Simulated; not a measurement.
# Ti2Na2S4, r2SCAN +U: a self-consistent calculation at fixed positions

Program: an electronic-structure code (development build), plane waves with its own PAW datasets. The cell is strained, with displaced atoms. It was generated, and needn't be a real material.

## Input

Lengths are in Å, energies in eV and positions fractional. Keys for the starting density, mixing and convergence are left out.

```yaml
crystal:
  lattice:
    - [5.107406, 2.945684, -0.023455]
    - [-1.71298, 2.963891, 0.022866]
    - [-1.753524, 1.016764, 6.778034]
  atoms:
    - { symbol: Ti, position: [0.989635, 0.966383, 0.022183], spin: 1.0 }
    - { symbol: Ti, position: [0.495875, 0.531474, 0.979282], spin: 1.0 }
    - { symbol: Na, position: [0.256791, 0.262834, 0.480938], spin: 0.0 }
    - { symbol: Na, position: [0.73679, 0.734417, 0.481729], spin: 0.0 }
    - { symbol: S, position: [0.135463, 0.591128, 0.806718], spin: 0.0 }
    - { symbol: S, position: [0.623336, 0.09257, 0.832777], spin: 0.0 }
    - { symbol: S, position: [0.343297, 0.912476, 0.232352], spin: 0.0 }
    - { symbol: S, position: [0.853298, 0.444681, 0.159557], spin: 0.0 }
kpoints:
  mp_grid: { grid: [3, 5, 3], shift: [0.0, 0.5, 0.0] }
magnetization:
  spin_polarized: true
scf:
  occupations: { method: fermi_dirac }
hamiltonian:
  pseudopotentials: { kind: paw }
  xc: r2scan
  hubbard:
    projectors: all-electron-ortho-atomic
    sites: [{ species: Ti, l: d, u_eff: 1.22 }]
basis:
  ecutwfc: 500
```

## Result

- Free energy: -11616.3315 eV per cell, -1452.0414 eV per atom (its zero depends on the PAW datasets)
- Energy extrapolated to zero smearing: -11616.3124 eV per cell
- Valence electrons: 66
- k-points at the start of the run: 23
- Spin: collinear
- Total spin moment of the cell: about 2.0 μB

Electrons near each atom are the smooth valence density's integral over a sphere (radii in Å: Ti 1.40, Na 1.40, S 1.32). The spheres may overlap, only waves up to 11 Å⁻¹ are summed, and the values aren't ionic charges. The spin moments are the program's own, from other spheres that don't overlap.

| Atom | Electrons | Spin moment, μB |
|---|---|---|
| Ti 1 | 11.65 | 0.59 |
| Ti 2 | 11.58 | 0.65 |
| Na 3 | 8.43 | 0.00 |
| Na 4 | 8.27 | 0.01 |
| S 5 | 5.57 | 0.00 |
| S 6 | 5.82 | 0.00 |
| S 7 | 5.55 | 0.01 |
| S 8 | 5.92 | -0.01 |

Long-wave Fourier components of the smooth valence density, as the integral over the cell of the density times exp(-iG·r), in electrons:

| h k l | d, Å | Re | Im |
|---|---|---|---|
| 0 0 1 | 6.762 | 12.4 | -2.21 |
| 1 0 0 | 5.828 | -1.07 | -0.19 |
| 1 0 -1 | 4.788 | 1.80 | 4.54 |
| 1 0 1 | 4.117 | 1.27 | 0.04 |
| 0 0 2 | 3.381 | 20.1 | 4.42 |
| 0 1 1 | 3.329 | 0.91 | 0.21 |
| 0 1 0 | 3.308 | -1.53 | 3.82 |
| 1 0 -2 | 3.138 | -1.97 | 8.40 |
| 1 -1 -1 | 2.937 | 1.02 | 1.99 |
| 1 1 0 | 2.925 | -0.92 | 0.40 |
| 2 0 0 | 2.914 | -0.88 | 0.52 |
| 1 1 1 | 2.847 | 17.1 | 3.03 |
| 2 0 -1 | 2.837 | 17.3 | -1.50 |
| 1 -1 0 | 2.831 | 17.7 | -0.56 |

This state isn't known to be the ground state.
